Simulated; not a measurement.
# I6Y2, a composed functional: a self-consistent calculation at fixed positions

Program: an electronic-structure code (development build), plane waves with its own PAW datasets. The cell is a slab in vacuum. It was generated, and needn't be a real material.

## Input

Lengths are in Å, energies in eV and positions fractional. Keys for the starting density, mixing and convergence are left out.

```yaml
crystal:
  lattice:
    - [7.690026, 0.0, 0.0]
    - [3.99613, 6.585986, 0.0]
    - [0.0, 0.0, 22.62669237]
  atoms:
    - { symbol: I, position: [0.411996, 0.807338, 0.52746808] }
    - { symbol: I, position: [0.065126, 0.452657, 0.53833049] }
    - { symbol: I, position: [0.798644, 0.136858, 0.54162773] }
    - { symbol: I, position: [0.805286, 0.430674, 0.38641852] }
    - { symbol: I, position: [0.040839, 0.871328, 0.38196703] }
    - { symbol: I, position: [0.543626, 0.085136, 0.37566251] }
    - { symbol: "Y", position: [0.090667, 0.101403, 0.62433749] }
    - { symbol: "Y", position: [0.464176, 0.430087, 0.5990012] }
kpoints:
  mp_grid: { grid: [3, 3, 1], shift: [0.5, 0.0, 0.0] }
magnetization:
  spin_polarized: false
scf:
  occupations: { method: gaussian, width: 0.2652 }
  lower_state_search: "off"
hamiltonian:
  pseudopotentials: { kind: paw }
  xc: { exchange: pbe, correlation: pbe }
efield:
  axis: 3
  dipole_correction: true
basis:
  ecutwfc: 420
```

## Result

- Free energy: -52774.6135 eV per cell, -6596.8267 eV per atom (its zero depends on the PAW datasets)
- Energy extrapolated to zero smearing: -52774.3251 eV per cell
- Valence electrons: 124
- k-points at the start of the run: 5
- Spin: not polarised

Electrons near each atom are the smooth valence density's integral over a sphere (radii in Å: I 1.40, Y 1.40). The spheres may overlap, only waves up to 11 Å⁻¹ are summed, and the values aren't ionic charges.

| Atom | Electrons |
|---|---|
| I 1 | 15.04 |
| I 2 | 15.03 |
| I 3 | 15.18 |
| I 4 | 14.93 |
| I 5 | 14.89 |
| I 6 | 14.90 |
| Y 7 | 8.72 |
| Y 8 | 8.75 |

Long-wave Fourier components of the smooth valence density, as its integral over the cell times exp(-iG·r), in electrons:

| h k l | d, Å | Re | Im |
|---|---|---|---|
| 0 0 1 | 22.627 | -103 | -9.28 |
| 0 0 2 | 11.313 | 51.1 | 7.81 |
| 0 0 3 | 7.542 | 1.74 | 8.03 |
| 1 1 0 | 6.707 | 15.7 | -6.31 |
| 0 1 0 | 6.586 | 9.30 | -13.9 |
| 1 0 0 | 6.574 | 9.51 | 8.24 |
| 1 1 1 | 6.431 | -6.20 | 11.1 |
| 1 1 -1 | 6.431 | -18.8 | 1.85 |
| 0 1 1 | 6.324 | -0.51 | 3.54 |
| 0 1 -1 | 6.324 | -10.7 | 17.1 |
| 1 0 1 | 6.313 | 5.18 | -6.54 |
| 1 0 -1 | 6.313 | -20.6 | -5.53 |
| 1 1 2 | 5.769 | -3.28 | -13.5 |
| 1 1 -2 | 5.769 | 12.5 | -0.13 |

This state isn't known to be the ground state.
